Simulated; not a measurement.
# I4Cd7As12, r2SCAN: a self-consistent calculation at fixed positions

Program: an electronic-structure code (development build), plane waves with its own PAW datasets. The cell is a crystal's, with a point defect. It was generated, and needn't be a real material.

## Input

Lengths are in Å, energies in eV and positions fractional. Keys for the starting density, mixing and convergence are left out.

```yaml
crystal:
  lattice:
    - [2.505019, 4.5285, 7.440534]
    - [4.040412, -4.494488, -0.089783]
    - [5.814671, 4.67051, -7.749518]
  atoms:
    - { symbol: I, position: [0.321149, 0.882364, 0.289518] }
    - { symbol: I, position: [0.83726, 0.862685, 0.795782] }
    - { symbol: I, position: [0.194128, 0.609248, 0.67277] }
    - { symbol: I, position: [0.709843, 0.627037, 0.191233] }
    - { symbol: Cd, position: [0.056099, 0.860501, 0.076408] }
    - { symbol: Cd, position: [0.57542, 0.829872, 0.573649] }
    - { symbol: Cd, position: [0.675848, 0.143317, 0.163819] }
    - { symbol: Cd, position: [0.351434, 0.369965, 0.280252] }
    - { symbol: Cd, position: [0.853691, 0.374215, 0.766086] }
    - { symbol: Cd, position: [0.449782, 0.623734, 0.879702] }
    - { symbol: Cd, position: [0.966942, 0.640766, 0.385895] }
    - { symbol: As, position: [0.247487, 0.09853, 0.918487] }
    - { symbol: As, position: [0.733931, 0.074439, 0.419806] }
    - { symbol: As, position: [0.441322, 0.173682, 0.627663] }
    - { symbol: As, position: [0.944872, 0.148824, 0.152417] }
    - { symbol: As, position: [0.038836, 0.451521, 0.993066] }
    - { symbol: As, position: [0.542514, 0.45962, 0.486049] }
    - { symbol: As, position: [0.500142, 0.056306, 0.946372] }
    - { symbol: As, position: [0.992315, 0.032909, 0.464879] }
    - { symbol: As, position: [0.088581, 0.339217, 0.331651] }
    - { symbol: As, position: [0.588577, 0.323875, 0.830584] }
    - { symbol: As, position: [0.278037, 0.404138, 0.023218] }
    - { symbol: As, position: [0.786985, 0.427358, 0.534496] }
kpoints:
  mp_grid: { grid: [2, 3, 2], shift: [0.0, 0.5, 0.5] }
magnetization:
  spin_polarized: false
scf:
  occupations: { method: fermi_dirac }
  lower_state_search: "off"
hamiltonian:
  pseudopotentials: { kind: paw }
  xc: r2scan
total_charge: 2
basis:
  ecutwfc: 500
```

## Result

- Free energy: -146384.4179 eV per cell, -6364.5399 eV per atom (its zero depends on the PAW datasets)
- Energy extrapolated to zero smearing: -146384.2470 eV per cell
- Valence electrons: 386
- k-points at the start of the run: 6
- Spin: not polarised

Electrons near each atom are the smooth valence density's integral over a sphere (radii in Å: I 1.40, Cd 1.40, As 1.40). The spheres may overlap, only waves up to 11 Å⁻¹ are summed, and the values aren't ionic charges.

| Atom | Electrons |
|---|---|
| I 1 | 15.10 |
| I 2 | 15.09 |
| I 3 | 15.05 |
| I 4 | 15.12 |
| Cd 5 | 18.78 |
| Cd 6 | 18.80 |
| Cd 7 | 18.83 |
| Cd 8 | 18.80 |
| Cd 9 | 18.81 |
| Cd 10 | 18.79 |
| Cd 11 | 18.90 |
| As 12 | 14.26 |
| As 13 | 14.17 |
| As 14 | 13.95 |
| As 15 | 14.31 |
| As 16 | 14.26 |
| As 17 | 14.48 |
| As 18 | 14.53 |
| As 19 | 14.09 |
| As 20 | 14.34 |
| As 21 | 14.45 |
| As 22 | 14.57 |
| As 23 | 14.38 |

Long-wave Fourier components of the smooth valence density, as its integral over the cell times exp(-iG·r), in electrons:

| h k l | d, Å | Re | Im |
|---|---|---|---|
| 0 0 1 | 10.479 | 4.30 | -16.1 |
| 1 0 0 | 8.665 | -4.12 | 17.0 |
| 1 0 -1 | 7.542 | 14.6 | -0.97 |
| 1 0 1 | 6.055 | -6.85 | -63.5 |
| 0 1 0 | 5.923 | -18.1 | -30.7 |
| 1 -1 0 | 5.400 | -7.57 | -0.15 |
| 0 0 2 | 5.240 | 6.79 | 20.9 |
| 0 1 1 | 5.167 | 0.34 | -26.8 |
| 0 1 -1 | 5.146 | 18.9 | 2.36 |
| 1 -1 -1 | 5.103 | -1.03 | 16.3 |
| 1 0 -2 | 4.997 | -16.0 | -8.24 |
| 1 -1 1 | 4.546 | 14.9 | -16.5 |
| 1 1 0 | 4.502 | 2.21 | 22.1 |
| 2 0 -1 | 4.356 | 8.84 | -11.6 |

This state isn't known to be the ground state.
